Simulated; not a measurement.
# Ru3Nb, a composed functional: a self-consistent calculation at fixed positions

Program: an electronic-structure code (development build), plane waves with its own PAW datasets. The cell is a known structure type with other elements put in, at an estimated volume. It was generated, and needn't be a real material.

## Input

Lengths are in Å, energies in eV and positions fractional. Keys for the starting density, mixing and convergence are left out.

```yaml
crystal:
  lattice:
    - [0.0, 3.515513, 0.0]
    - [3.515513, 0.0, 0.0]
    - [1.757757, 1.757757, -4.053507]
  atoms:
    - { symbol: Ru, position: [0.5, 0.5, 0.0] }
    - { symbol: Nb, position: [0.0, 0.0, 0.0] }
    - { symbol: Ru, position: [0.75, 0.25, 0.5] }
    - { symbol: Ru, position: [0.25, 0.75, 0.5] }
kpoints:
  mp_grid: { grid: [6, 6, 5], shift: [0.5, 0.5, 0.5] }
magnetization:
  spin_polarized: false
scf:
  occupations: { method: fermi_dirac }
  lower_state_search: "off"
hamiltonian:
  pseudopotentials: { kind: paw }
  xc: { exchange: pbe, correlation: none }
basis:
  ecutwfc: 420
```

## Result

- Free energy: -21935.4767 eV per cell, -5483.8692 eV per atom (its zero depends on the PAW datasets)
- Energy extrapolated to zero smearing: -21935.4104 eV per cell
- Valence electrons: 61
- k-points at the start of the run: 54
- Spin: not polarised

Electrons near each atom are the smooth valence density's integral over a sphere (radii in Å: Ru 1.40, Nb 1.40). The spheres may overlap, only waves up to 11 Å⁻¹ are summed, and the values aren't ionic charges.

| Atom | Electrons |
|---|---|
| Ru 1 | 15.95 |
| Nb 2 | 12.21 |
| Ru 3 | 15.91 |
| Ru 4 | 15.91 |

Long-wave Fourier components of the smooth valence density, as its integral over the cell times exp(-iG·r), in electrons:

| h k l | d, Å | Re | Im |
|---|---|---|---|
| 0 0 1 | 4.053 | -3.04 | 0.00 |
| 0 1 1 | 3.225 | -2.91 | 0.00 |
| 0 1 0 | 3.225 | -2.91 | 0.00 |
| 1 0 0 | 3.225 | -2.91 | 0.00 |
| 1 0 1 | 3.225 | -2.91 | 0.00 |
| 1 1 1 | 2.486 | -2.54 | 0.00 |
| 1 -1 0 | 2.486 | -2.54 | 0.00 |
| 0 1 2 | 2.143 | -2.26 | 0.00 |
| 0 1 -1 | 2.143 | -2.26 | 0.00 |
| 1 0 2 | 2.143 | -2.26 | 0.00 |
| 1 0 -1 | 2.143 | -2.26 | 0.00 |
| 1 1 0 | 2.119 | 23.2 | 0.00 |
| 1 1 2 | 2.119 | 23.2 | 0.00 |
| 1 -1 1 | 2.119 | 23.2 | 0.00 |

This state isn't known to be the ground state.
